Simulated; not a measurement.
# Rb3Au3Sb2, a composed functional: a self-consistent calculation at fixed positions

Program: an electronic-structure code (development build), plane waves with its own PAW datasets. The cell matches entry 1510512 of the Crystallography Open Database, at 1.030 times its volume per atom.

## Input

Lengths are in Å, energies in eV and positions fractional. Keys for the starting density, mixing and convergence are left out.

```yaml
crystal:
  lattice:
    - [3.253958, 5.636018, 0.0]
    - [-3.253958, 5.636018, 0.0]
    - [-3.253958, 1.878669, 7.302845]
  atoms:
    - { symbol: Rb, position: [0.5, 0.0, 0.5] }
    - { symbol: Rb, position: [0.0813, 0.8374, 0.2439] }
    - { symbol: Rb, position: [0.9187, 0.1626, 0.7561] }
    - { symbol: Au, position: [0.5, 0.5, 0.0] }
    - { symbol: Au, position: [0.0, 0.5, 0.0] }
    - { symbol: Au, position: [0.5, 0.0, 0.0] }
    - { symbol: Sb, position: [0.2471, 0.5058, 0.7413] }
    - { symbol: Sb, position: [0.7529, 0.4942, 0.2587] }
kpoints:
  mp_grid: { grid: [4, 4, 3], shift: [0.0, 0.0, 0.0] }
magnetization:
  spin_polarized: false
scf:
  occupations: { method: fermi_dirac }
  lower_state_search: "off"
hamiltonian:
  pseudopotentials: { kind: paw }
  xc: { exchange: r2scan, correlation: pbe }
basis:
  ecutwfc: 500
```

## Result

- Free energy: -62319.4822 eV per cell, -7789.9353 eV per atom (its zero depends on the PAW datasets)
- Energy extrapolated to zero smearing: -62319.4821 eV per cell
- Valence electrons: 114
- k-points at the start of the run: 17
- Spin: not polarised

Electrons near each atom are the smooth valence density's integral over a sphere (radii in Å: Rb 1.40, Au 1.40, Sb 1.40). The spheres may overlap, only waves up to 11 Å⁻¹ are summed, and the values aren't ionic charges.

| Atom | Electrons |
|---|---|
| Rb 1 | 7.45 |
| Rb 2 | 7.48 |
| Rb 3 | 7.48 |
| Au 4 | 17.85 |
| Au 5 | 17.85 |
| Au 6 | 17.85 |
| Sb 7 | 13.24 |
| Sb 8 | 13.24 |

Long-wave Fourier components of the smooth valence density, as its integral over the cell times exp(-iG·r), in electrons:

| h k l | d, Å | Re | Im |
|---|---|---|---|
| 0 0 1 | 7.303 | 43.9 | 0.00 |
| 0 1 1 | 5.458 | -10.8 | 0.00 |
| 1 1 0 | 5.458 | -10.8 | 0.00 |
| 1 0 0 | 5.458 | -10.8 | 0.00 |
| 0 1 0 | 5.012 | -27.1 | 0.00 |
| 1 1 1 | 5.012 | -27.1 | 0.00 |
| 1 0 -1 | 5.012 | -27.1 | 0.00 |
| 0 1 2 | 3.928 | 7.76 | 0.00 |
| 1 1 -1 | 3.928 | 7.76 | 0.00 |
| 1 0 1 | 3.928 | 7.76 | 0.00 |
| 0 0 2 | 3.651 | 15.1 | 0.00 |
| 0 1 -1 | 3.459 | -24.1 | 0.00 |
| 1 0 -2 | 3.459 | -24.1 | 0.00 |
| 1 1 2 | 3.459 | -24.1 | 0.00 |

This state isn't known to be the ground state.
